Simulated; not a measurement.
# Dy2Ru2Ge2O2, r2SCAN: a self-consistent calculation at fixed positions

Program: an electronic-structure code (development build), plane waves with its own PAW datasets. The cell is a known structure type with other elements put in, at an estimated volume. It was generated, and needn't be a real material.

## Input

Lengths are in Å, energies in eV and positions fractional. Keys for the starting density, mixing and convergence are left out.

```yaml
crystal:
  lattice:
    - [3.942839, 0.0, 0.0]
    - [0.0, 3.930658, 0.0]
    - [0.0, 0.0, 7.850539]
  atoms:
    - { symbol: Dy, position: [0.25, 0.25, 0.13183] }
    - { symbol: Dy, position: [0.75, 0.75, 0.86817] }
    - { symbol: Ru, position: [0.75, 0.25, 0.5007] }
    - { symbol: Ru, position: [0.25, 0.75, 0.4993] }
    - { symbol: Ge, position: [0.25, 0.25, 0.6682] }
    - { symbol: Ge, position: [0.75, 0.75, 0.3318] }
    - { symbol: O, position: [0.75, 0.25, 0.991] }
    - { symbol: O, position: [0.25, 0.75, 0.009] }
kpoints:
  mp_grid: { grid: [5, 5, 3], shift: [0.5, 0.0, 0.5] }
magnetization:
  spin_polarized: false
scf:
  occupations: { method: fermi_dirac }
  lower_state_search: standard
hamiltonian:
  pseudopotentials: { kind: paw }
  xc: r2scan
total_charge: 1
basis:
  ecutwfc: 500
```

## Result

- Free energy: -42774.7820 eV per cell, -5346.8477 eV per atom (its zero depends on the PAW datasets)
- Energy extrapolated to zero smearing: -42774.5017 eV per cell
- Valence electrons: 111
- k-points at the start of the run: 38 (the crystal's symmetry wasn't imposed)
- Spin: not polarised

Electrons near each atom are the smooth valence density's integral over a sphere (radii in Å: Dy 1.40, Ru 1.40, Ge 1.40, O 0.95). The spheres may overlap, only waves up to 11 Å⁻¹ are summed, and the values aren't ionic charges.

| Atom | Electrons |
|---|---|
| Dy 1 | 17.93 |
| Dy 2 | 17.93 |
| Ru 3 | 15.41 |
| Ru 4 | 15.41 |
| Ge 5 | 13.54 |
| Ge 6 | 13.54 |
| O 7 | 5.76 |
| O 8 | 5.76 |

Long-wave Fourier components of the smooth valence density, as its integral over the cell times exp(-iG·r), in electrons:

| h k l | d, Å | Re | Im |
|---|---|---|---|
| 0 0 1 | 7.851 | -6.06 | 0.00 |
| 0 0 2 | 3.925 | 20.0 | 0.00 |
| 1 0 1 | 3.523 | -2.90 | 0.02 |
| 1 0 -1 | 3.523 | 2.90 | -0.02 |
| 0 1 1 | 3.515 | -1.56 | 0.00 |
| 0 1 -1 | 3.515 | 1.56 | 0.00 |
| 1 1 0 | 2.784 | -15.6 | 0.02 |
| 1 -1 0 | 2.784 | 15.6 | -0.02 |
| 1 0 2 | 2.782 | -40.5 | 0.02 |
| 1 0 -2 | 2.782 | 40.5 | -0.02 |
| 0 1 2 | 2.777 | -38.8 | 0.00 |
| 0 1 -2 | 2.777 | 38.8 | 0.00 |
| 1 1 1 | 2.624 | -15.1 | 0.01 |
| 1 1 -1 | 2.624 | -15.1 | 0.01 |

This state isn't known to be the ground state.
